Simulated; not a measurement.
# CoO2H2, HSE06: a self-consistent calculation at fixed positions

Program: an electronic-structure code (development build), plane waves with its own PAW datasets. The cell is a known structure type with other elements put in, at an estimated volume. It was generated, and needn't be a real material.

## Input

Lengths are in Å, energies in eV and positions fractional. Keys for the starting density, mixing and convergence are left out.

```yaml
crystal:
  lattice:
    - [3.104275, 0.0, 0.0]
    - [-1.552138, 2.688383, 0.0]
    - [0.0, 0.0, 4.57282]
  atoms:
    - { symbol: Co, position: [0.0, 0.0, 0.0], spin: 3.0 }
    - { symbol: O, position: [0.3333, 0.6667, 0.2153], spin: 0.0 }
    - { symbol: O, position: [0.6667, 0.3333, 0.7847], spin: 0.0 }
    - { symbol: H, position: [0.3333, 0.6667, 0.4537], spin: 0.0 }
    - { symbol: H, position: [0.6667, 0.3333, 0.5463], spin: 0.0 }
kpoints:
  mp_grid: { grid: [7, 7, 4], shift: [0, 0, 0] }
magnetization:
  spin_polarized: true
scf:
  occupations: { method: fermi_dirac }
hamiltonian:
  pseudopotentials: { kind: paw }
  xc: hse06
basis:
  ecutwfc: 420
```

## Result

- Free energy: -6290.7073 eV per cell, -1258.1415 eV per atom (its zero depends on the PAW datasets)
- Energy extrapolated to zero smearing: -6290.7073 eV per cell
- Valence electrons: 31
- k-points at the start of the run: 60
- Spin: collinear
- Total spin moment of the cell: about 3.0 μB

Electrons near each atom are the smooth valence density's integral over a sphere (radii in Å: Co 1.39, O 0.95, H 0.66). The spheres may overlap, only waves up to 11 Å⁻¹ are summed, and the values aren't ionic charges. The spin moments are the program's own, from other spheres that don't overlap.

| Atom | Electrons | Spin moment, μB |
|---|---|---|
| Co 1 | 16.80 | 2.61 |
| O 2 | 5.85 | 0.07 |
| O 3 | 5.85 | 0.07 |
| H 4 | 0.80 | 0.00 |
| H 5 | 0.80 | 0.00 |

Long-wave Fourier components of the smooth valence density, as its integral over the cell times exp(-iG·r), in electrons:

| h k l | d, Å | Re | Im |
|---|---|---|---|
| 0 0 1 | 4.573 | 15.5 | 0.00 |
| 1 0 0 | 2.688 | 7.19 | 0.00 |
| 0 1 0 | 2.688 | 7.23 | 0.00 |
| 1 -1 0 | 2.688 | 7.18 | 0.00 |
| 1 0 1 | 2.317 | 3.96 | 0.00 |
| 1 0 -1 | 2.317 | 16.7 | 0.00 |
| 0 1 1 | 2.317 | 16.7 | 0.00 |
| 0 1 -1 | 2.317 | 4.04 | 0.00 |
| 1 -1 1 | 2.317 | 16.7 | 0.00 |
| 1 -1 -1 | 2.317 | 3.96 | 0.00 |
| 0 0 2 | 2.286 | 4.60 | 0.00 |
| 1 0 2 | 1.742 | 8.93 | 0.00 |
| 1 0 -2 | 1.742 | 12.0 | 0.00 |
| 0 1 2 | 1.742 | 11.9 | 0.00 |

This state isn't known to be the ground state. A hybrid can settle in a wrong state on a partly filled d or f shell, so these values are doubtful.
